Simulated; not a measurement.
# CaF6Cs2Sb, PBE0: a self-consistent calculation at fixed positions

Program: an electronic-structure code (development build), plane waves with its own PAW datasets. The cell is a known structure type with other elements put in, at an estimated volume. It was generated, and needn't be a real material.

## Input

Lengths are in Å, energies in eV and positions fractional. Keys for the starting density, mixing and convergence are left out.

```yaml
crystal:
  lattice:
    - [0.0, 4.678106, 4.678106]
    - [4.678106, 0.0, 4.678106]
    - [4.678106, 4.678106, 0.0]
  atoms:
    - { symbol: Ca, position: [0.0, 0.0, 0.0] }
    - { symbol: F, position: [0.79, 0.21, 0.21] }
    - { symbol: F, position: [0.21, 0.79, 0.21] }
    - { symbol: F, position: [0.21, 0.79, 0.79] }
    - { symbol: F, position: [0.79, 0.21, 0.79] }
    - { symbol: F, position: [0.21, 0.21, 0.79] }
    - { symbol: F, position: [0.79, 0.79, 0.21] }
    - { symbol: Cs, position: [0.25, 0.25, 0.25] }
    - { symbol: Cs, position: [0.75, 0.75, 0.75] }
    - { symbol: Sb, position: [0.5, 0.5, 0.5] }
kpoints:
  mp_grid: { grid: [2, 2, 2], shift: [0, 0, 0] }
magnetization:
  spin_polarized: false
scf:
  occupations: { method: fermi_dirac, width: 0.0342 }
hamiltonian:
  pseudopotentials: { kind: paw }
  xc: pbe0
basis:
  ecutwfc: 420
```

## Result

The hybrid ran on the mesh above. Its free energy and density were then corrected to a 4×4×4 mesh, by adding the change that a PBE run showed between the two meshes.

- Free energy: -24510.0609 eV per cell, -2451.0061 eV per atom (its zero depends on the PAW datasets)
- Valence electrons: 85
- k-points at the start of the run: 3
- Spin: not polarised

Electrons near each atom are the smooth valence density's integral over a sphere (radii in Å: Ca 1.40, F 0.96, Cs 1.40, Sb 1.40). The spheres may overlap, only waves up to 11 Å⁻¹ are summed, and the values aren't ionic charges.

| Atom | Electrons |
|---|---|
| Ca 1 | 9.90 |
| F 2 | 6.74 |
| F 3 | 6.74 |
| F 4 | 6.74 |
| F 5 | 6.74 |
| F 6 | 6.74 |
| F 7 | 6.74 |
| Cs 8 | 6.68 |
| Cs 9 | 6.68 |
| Sb 10 | 12.47 |

Long-wave Fourier components of the smooth valence density, as its integral over the cell times exp(-iG·r), in electrons:

| h k l | d, Å | Re | Im |
|---|---|---|---|
| 0 0 1 | 5.402 | 5.94 | 0.00 |
| 0 1 0 | 5.402 | 5.94 | 0.00 |
| 1 0 0 | 5.402 | 5.94 | 0.00 |
| 1 1 1 | 5.402 | 5.94 | 0.00 |
| 0 1 1 | 4.678 | 22.5 | 0.00 |
| 1 0 1 | 4.678 | 22.5 | 0.00 |
| 1 1 0 | 4.678 | 22.5 | 0.00 |
| 1 2 1 | 3.308 | 13.9 | 0.00 |
| 2 1 1 | 3.308 | 13.9 | 0.00 |
| 0 1 -1 | 3.308 | 13.9 | 0.00 |
| 1 0 -1 | 3.308 | 13.9 | 0.00 |
| 1 1 2 | 3.308 | 13.9 | 0.00 |
| 1 -1 0 | 3.308 | 13.9 | 0.00 |
| 0 1 2 | 2.821 | -4.92 | 0.00 |

This state isn't known to be the ground state.
